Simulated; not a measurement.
# Se2MoV, PBE +U with spin-orbit coupling: a self-consistent calculation at fixed positions

Program: an electronic-structure code (development build), plane waves with its own PAW datasets. The cell is a known structure type with other elements put in, then strained and with its atoms displaced. It was generated, and needn't be a real material.

## Input

Lengths are in Å, energies in eV and positions fractional. Keys for the starting density, mixing and convergence are left out.

```yaml
crystal:
  lattice:
    - [3.532752, -0.026129, 0.068202]
    - [-1.789004, 3.135566, -0.032823]
    - [0.123845, 0.002681, 6.450541]
  atoms:
    - { symbol: Se, position: [0.307063, 0.586389, 0.197216] }
    - { symbol: Se, position: [0.604599, 0.171802, 0.719081] }
    - { symbol: Mo, position: [0.920795, 0.011762, 0.481533], spin: 2, spin_axis: [0.0192, 0.00042, 0.99982] }
    - { symbol: V, position: [0.962095, 0.999251, 0.980524], spin: -2, spin_axis: [0.0192, 0.00042, 0.99982] }
kpoints:
  mp_grid: { grid: [6, 6, 3], shift: [0.5, 0.5, 0.0] }
magnetization:
  noncollinear: true
  spin_orbit: true
scf:
  occupations: { method: fermi_dirac }
hamiltonian:
  pseudopotentials: { kind: paw_fr }
  xc: pbe
  hubbard:
    projectors: all-electron-ortho-atomic
    sites: [{ species: V, l: d, u: 5.89, j: 0.76 }]
basis:
  ecutwfc: 420
```

## Result

- Free energy: -18803.6141 eV per cell, -4700.9035 eV per atom (its zero depends on the PAW datasets)
- Energy extrapolated to zero smearing: -18803.5579 eV per cell
- Valence electrons: 59
- k-points at the start of the run: 108
- Spin: spinor wavefunctions
- Total spin moment of the cell: about (-1.9, -0.8, -0.5) μB

Electrons near each atom are the smooth valence density's integral over a sphere (radii in Å: Se 1.40, Mo 1.40, V 1.40). The spheres may overlap, only waves up to 11 Å⁻¹ are summed, and the values aren't ionic charges. The spin moments are the program's own, under a smooth weight round each atom that overlaps its neighbours', so an atom can show some of a neighbour's spin and they needn't add up to the total.

| Atom | Electrons | Spin moment (x, y, z), μB |
|---|---|---|
| Se 1 | 15.43 | -0.03, -0.01, -0.01 |
| Se 2 | 15.72 | 0.02, 0.01, 0.00 |
| Mo 3 | 12.89 | 0.39, 0.14, 0.09 |
| V 4 | 12.31 | -2.06, -0.82, -0.49 |

Eigenvalues of the Hubbard occupation matrices (spin and orbital together):

- V 4 3d: 0.05 0.06 0.07 0.16 0.18 0.20 0.23 0.96 0.96 0.97

Long-wave Fourier components of the smooth valence density, as its integral over the cell times exp(-iG·r), in electrons:

| h k l | d, Å | Re | Im |
|---|---|---|---|
| 0 0 1 | 6.447 | 1.38 | 0.51 |
| 0 0 2 | 3.224 | -2.89 | -7.43 |
| 0 1 0 | 3.122 | 12.3 | -4.70 |
| 1 -1 0 | 3.093 | 2.81 | 12.8 |
| 1 0 0 | 3.054 | 2.56 | 2.19 |
| 1 -1 1 | 2.825 | 17.0 | -5.21 |
| 0 1 1 | 2.811 | 10.9 | 17.6 |
| 0 1 -1 | 2.809 | -17.1 | -9.35 |
| 1 0 1 | 2.797 | -13.4 | -10.3 |
| 1 -1 -1 | 2.753 | -10.9 | 9.27 |
| 1 0 -1 | 2.725 | 16.8 | -1.54 |
| 1 -1 2 | 2.270 | 22.3 | 7.53 |
| 1 0 2 | 2.256 | 15.6 | 12.6 |
| 0 1 2 | 2.244 | 13.6 | 9.00 |

This state isn't known to be the ground state.
